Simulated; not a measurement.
# RuSe4Mo2, PBE with spin-orbit coupling: a self-consistent calculation at fixed positions

Program: an electronic-structure code (development build), plane waves with its own PAW datasets. The cell is a known structure type with other elements put in, then strained and with its atoms displaced. It was generated, and needn't be a real material.

## Input

Lengths are in Å, energies in eV and positions fractional. Keys for the starting density, mixing and convergence are left out.

```yaml
crystal:
  lattice:
    - [0.024028, 3.481208, 0.014786]
    - [3.812846, -1.690221, 5.415459]
    - [3.041445, -0.002389, -5.487395]
  atoms:
    - { symbol: Ru, position: [0.976204, 0.00503, 0.027956] }
    - { symbol: Se, position: [0.323696, 0.727482, 0.023027] }
    - { symbol: Se, position: [0.649262, 0.255885, 0.945684] }
    - { symbol: Se, position: [0.086791, 0.207137, 0.430564] }
    - { symbol: Se, position: [0.872477, 0.81852, 0.551579] }
    - { symbol: Mo, position: [0.23122, 0.502016, 0.292849] }
    - { symbol: Mo, position: [0.772669, 0.495405, 0.714887] }
kpoints:
  mp_grid: { grid: [5, 3, 3], shift: [0.0, 0.0, 0.5] }
magnetization:
  noncollinear: true
  spin_orbit: true
scf:
  occupations: { method: fermi_dirac }
hamiltonian:
  pseudopotentials: { kind: paw_fr }
  xc: pbe
basis:
  ecutwfc: 420
```

## Result

- Free energy: -37672.8606 eV per cell, -5381.8372 eV per atom (its zero depends on the PAW datasets)
- Energy extrapolated to zero smearing: -37672.7811 eV per cell
- Valence electrons: 108
- k-points at the start of the run: 23
- Spin: spinor wavefunctions, with every site's spin moment under 0.01 μB

Electrons near each atom are the smooth valence density's integral over a sphere (radii in Å: Ru 1.40, Se 1.40, Mo 1.40). The spheres may overlap, only waves up to 11 Å⁻¹ are summed, and the values aren't ionic charges.

| Atom | Electrons |
|---|---|
| Ru 1 | 15.35 |
| Se 2 | 15.32 |
| Se 3 | 15.18 |
| Se 4 | 15.39 |
| Se 5 | 15.03 |
| Mo 6 | 12.58 |
| Mo 7 | 12.67 |

Long-wave Fourier components of the smooth valence density, as its integral over the cell times exp(-iG·r), in electrons:

| h k l | d, Å | Re | Im |
|---|---|---|---|
| 0 1 0 | 5.974 | -2.48 | -1.54 |
| 0 0 1 | 5.648 | 8.91 | -1.05 |
| 0 1 -1 | 5.458 | 10.3 | 2.41 |
| 0 1 1 | 3.426 | 3.03 | -1.42 |
| 1 0 0 | 3.357 | 18.7 | 2.83 |
| 1 -1 0 | 3.327 | 8.46 | 5.41 |
| 0 2 -1 | 3.300 | 7.35 | -3.80 |
| 0 1 -2 | 3.134 | 3.03 | 7.46 |
| 1 0 -1 | 3.045 | 6.41 | 2.62 |
| 1 -1 1 | 3.041 | -1.19 | -5.94 |
| 0 2 0 | 2.987 | -12.6 | 0.09 |
| 0 0 2 | 2.824 | 29.0 | 2.74 |
| 1 0 1 | 2.749 | -38.4 | -5.94 |
| 0 2 -2 | 2.729 | -39.3 | 8.68 |

This state isn't known to be the ground state.
